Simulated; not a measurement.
# Bi2MnSnTe4, a composed functional: a self-consistent calculation at fixed positions

Program: an electronic-structure code (development build), plane waves with its own PAW datasets. The cell is a known structure type with other elements put in, at an estimated volume. It was generated, and needn't be a real material.

## Input

Lengths are in Å, energies in eV and positions fractional. Keys for the starting density, mixing and convergence are left out.

```yaml
crystal:
  lattice:
    - [-4.297321, 4.297321, 3.614605]
    - [4.297321, -4.297321, 3.614605]
    - [4.297321, 4.297321, -3.614605]
  atoms:
    - { symbol: Bi, position: [0.5, 0.0, 0.5] }
    - { symbol: Bi, position: [0.0, 0.5, 0.5] }
    - { symbol: Mn, position: [0.5, 0.5, 0.0] }
    - { symbol: Sn, position: [0.0, 0.0, 0.0] }
    - { symbol: Te, position: [0.4262, 0.4262, 0.3588] }
    - { symbol: Te, position: [0.5738, 0.9326, 0.0] }
    - { symbol: Te, position: [0.0674, 0.0674, 0.6412] }
    - { symbol: Te, position: [0.9326, 0.5738, 0.0] }
kpoints:
  mp_grid: { grid: [3, 3, 3], shift: [0.5, 0.5, 0.5] }
magnetization:
  spin_polarized: false
scf:
  occupations: { method: gaussian, width: 0.0174 }
  lower_state_search: "off"
hamiltonian:
  pseudopotentials: { kind: paw }
  xc: { exchange: r2scan, correlation: pbe }
basis:
  ecutwfc: 500
```

## Result

- Free energy: -62733.6371 eV per cell, -7841.7046 eV per atom (its zero depends on the PAW datasets)
- Energy extrapolated to zero smearing: -62733.6343 eV per cell
- Valence electrons: 123
- k-points at the start of the run: 6
- Spin: not polarised

Electrons near each atom are the smooth valence density's integral over a sphere (radii in Å: Bi 1.40, Mn 1.40, Sn 1.40, Te 1.40). The spheres may overlap, only waves up to 11 Å⁻¹ are summed, and the values aren't ionic charges.

| Atom | Electrons |
|---|---|
| Bi 1 | 12.58 |
| Bi 2 | 12.58 |
| Mn 3 | 13.94 |
| Sn 4 | 12.17 |
| Te 5 | 14.03 |
| Te 6 | 14.03 |
| Te 7 | 14.03 |
| Te 8 | 14.03 |

Long-wave Fourier components of the smooth valence density, as its integral over the cell times exp(-iG·r), in electrons:

| h k l | d, Å | Re | Im |
|---|---|---|---|
| 0 0 1 | 6.077 | 10.6 | 0.00 |
| 1 -1 0 | 6.077 | 10.6 | 0.00 |
| 0 1 0 | 5.532 | -1.29 | 0.00 |
| 0 1 -1 | 5.532 | -1.29 | 0.00 |
| 1 0 0 | 5.532 | -1.29 | 0.00 |
| 1 0 -1 | 5.532 | -1.29 | 0.00 |
| 1 -1 1 | 4.297 | 13.4 | 0.00 |
| 1 -1 -1 | 4.297 | 13.4 | 0.00 |
| 1 1 -1 | 3.615 | -3.98 | 0.00 |
| 0 1 1 | 3.394 | -2.39 | 29.0 |
| 0 1 -2 | 3.394 | -2.39 | 29.0 |
| 1 0 1 | 3.394 | -2.39 | 29.0 |
| 1 0 -2 | 3.394 | -2.39 | 29.0 |
| 1 -2 0 | 3.394 | -2.39 | 29.0 |

This state isn't known to be the ground state.
